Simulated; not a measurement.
# ZrCo3B2, HSE06: a self-consistent calculation at fixed positions

Program: an electronic-structure code (development build), plane waves with its own PAW datasets. The cell matches entry 1510632 of the Crystallography Open Database, at 1.040 times its volume per atom.

## Input

Lengths are in Å, energies in eV and positions fractional. Keys for the starting density, mixing and convergence are left out.

```yaml
crystal:
  lattice:
    - [2.463113, 4.266236, 0.0]
    - [-2.463113, 4.266236, 0.0]
    - [0.0, 0.0, 3.082564]
  atoms:
    - { symbol: Zr, position: [0.0, 0.0, 0.0] }
    - { symbol: Co, position: [0.5, 0.5, 0.5] }
    - { symbol: Co, position: [0.5, 0.0, 0.5] }
    - { symbol: Co, position: [0.0, 0.5, 0.5] }
    - { symbol: B, position: [0.3333, 0.3334, 0.0] }
    - { symbol: B, position: [0.6666, 0.6667, 0.0] }
kpoints:
  mp_grid: { grid: [3, 3, 4], shift: [0, 0, 0] }
magnetization:
  spin_polarized: false
scf:
  occupations: { method: cold, width: 0.2723 }
hamiltonian:
  pseudopotentials: { kind: paw }
  xc: hse06
basis:
  ecutwfc: 420
```

## Result

The hybrid ran on the mesh above. Its free energy and density were then corrected to a 4×4×6 mesh, by adding the change that a PBE run showed between the two meshes.

- Free energy: -19871.8937 eV per cell, -3311.9823 eV per atom (its zero depends on the PAW datasets)
- Valence electrons: 69
- k-points at the start of the run: 12
- Spin: not polarised

Electrons near each atom are the smooth valence density's integral over a sphere (radii in Å: Zr 1.40, Co 1.39, B 1.15). The spheres may overlap, only waves up to 11 Å⁻¹ are summed, and the values aren't ionic charges.

| Atom | Electrons |
|---|---|
| Zr 1 | 9.81 |
| Co 2 | 17.49 |
| Co 3 | 17.49 |
| Co 4 | 17.49 |
| B 5 | 2.96 |
| B 6 | 2.96 |

Long-wave Fourier components of the smooth valence density, as its integral over the cell times exp(-iG·r), in electrons:

| h k l | d, Å | Re | Im |
|---|---|---|---|
| 0 1 0 | 4.266 | -8.48 | 0.00 |
| 1 0 0 | 4.266 | -8.48 | 0.00 |
| 1 1 0 | 4.266 | -8.48 | 0.00 |
| 0 0 1 | 3.083 | -29.7 | 0.00 |
| 0 1 1 | 2.499 | 15.0 | 0.00 |
| 0 1 -1 | 2.499 | 15.0 | 0.00 |
| 1 0 1 | 2.499 | 15.0 | 0.00 |
| 1 0 -1 | 2.499 | 15.0 | 0.00 |
| 1 1 1 | 2.499 | 15.0 | 0.00 |
| 1 1 -1 | 2.499 | 15.0 | 0.00 |
| 1 -1 0 | 2.463 | -5.05 | 0.00 |
| 1 2 0 | 2.463 | -5.05 | 0.00 |
| 2 1 0 | 2.463 | -5.05 | 0.00 |
| 0 2 0 | 2.133 | 33.1 | 0.00 |

This state isn't known to be the ground state.
